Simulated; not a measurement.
# Ho4Rh4Tb4, PBE: a self-consistent calculation at fixed positions

Program: an electronic-structure code (development build), plane waves with its own PAW datasets. The cell is a known structure type with other elements put in, at an estimated volume. It was generated, and needn't be a real material.

## Input

Lengths are in Å, energies in eV and positions fractional. Keys for the starting density, mixing and convergence are left out.

```yaml
crystal:
  lattice:
    - [7.383345, 0.0, 0.0]
    - [0.0, 4.584074, 0.0]
    - [0.0, 0.0, 7.98944]
  atoms:
    - { symbol: Ho, position: [0.8368, 0.25, 0.5688] }
    - { symbol: Ho, position: [0.6632, 0.75, 0.0688] }
    - { symbol: Ho, position: [0.3368, 0.25, 0.9312] }
    - { symbol: Ho, position: [0.1632, 0.75, 0.4312] }
    - { symbol: Rh, position: [0.219, 0.25, 0.6166] }
    - { symbol: Rh, position: [0.281, 0.75, 0.1166] }
    - { symbol: Rh, position: [0.719, 0.25, 0.8834] }
    - { symbol: Rh, position: [0.781, 0.75, 0.3834] }
    - { symbol: Tb, position: [0.0, 0.25, 0.1913] }
    - { symbol: Tb, position: [0.5, 0.75, 0.6913] }
    - { symbol: Tb, position: [0.5, 0.25, 0.3087] }
    - { symbol: Tb, position: [0.0, 0.75, 0.8087] }
kpoints:
  mp_grid: { grid: [3, 4, 3], shift: [0.5, 0.5, 0.0] }
magnetization:
  spin_polarized: false
scf:
  occupations: { method: fermi_dirac }
  lower_state_search: "off"
hamiltonian:
  pseudopotentials: { kind: paw }
  xc: pbe
basis:
  ecutwfc: 420
```

## Result

- Free energy: -110640.0543 eV per cell, -9220.0045 eV per atom (its zero depends on the PAW datasets)
- Energy extrapolated to zero smearing: -110637.2287 eV per cell
- Valence electrons: 228
- k-points at the start of the run: 8
- Spin: not polarised

Electrons near each atom are the smooth valence density's integral over a sphere (radii in Å: Ho 1.40, Rh 1.40, Tb 1.40). The spheres may overlap, only waves up to 11 Å⁻¹ are summed, and the values aren't ionic charges.

| Atom | Electrons |
|---|---|
| Ho 1 | 19.24 |
| Ho 2 | 19.24 |
| Ho 3 | 19.24 |
| Ho 4 | 19.24 |
| Rh 5 | 16.36 |
| Rh 6 | 16.36 |
| Rh 7 | 16.36 |
| Rh 8 | 16.36 |
| Tb 9 | 16.92 |
| Tb 10 | 16.92 |
| Tb 11 | 16.92 |
| Tb 12 | 16.92 |

Long-wave Fourier components of the smooth valence density, as its integral over the cell times exp(-iG·r), in electrons:

| h k l | d, Å | Re | Im |
|---|---|---|---|
| 1 0 1 | 5.422 | -19.4 | 0.00 |
| 1 0 -1 | 5.422 | -19.4 | 0.00 |
| 0 0 2 | 3.995 | 5.64 | 0.00 |
| 0 1 1 | 3.976 | 9.63 | 0.00 |
| 0 1 -1 | 3.976 | -9.63 | 0.00 |
| 2 0 0 | 3.692 | -21.0 | 0.00 |
| 1 0 2 | 3.513 | -8.33 | 0.00 |
| 1 0 -2 | 3.513 | 8.33 | 0.00 |
| 1 1 1 | 3.501 | -11.2 | 0.00 |
| 1 1 -1 | 3.501 | -11.2 | 0.00 |
| 1 -1 1 | 3.501 | 11.2 | 0.00 |
| 1 -1 -1 | 3.501 | 11.2 | 0.00 |
| 2 0 1 | 3.351 | -9.72 | 0.00 |
| 2 0 -1 | 3.351 | 9.72 | 0.00 |

This state isn't known to be the ground state.
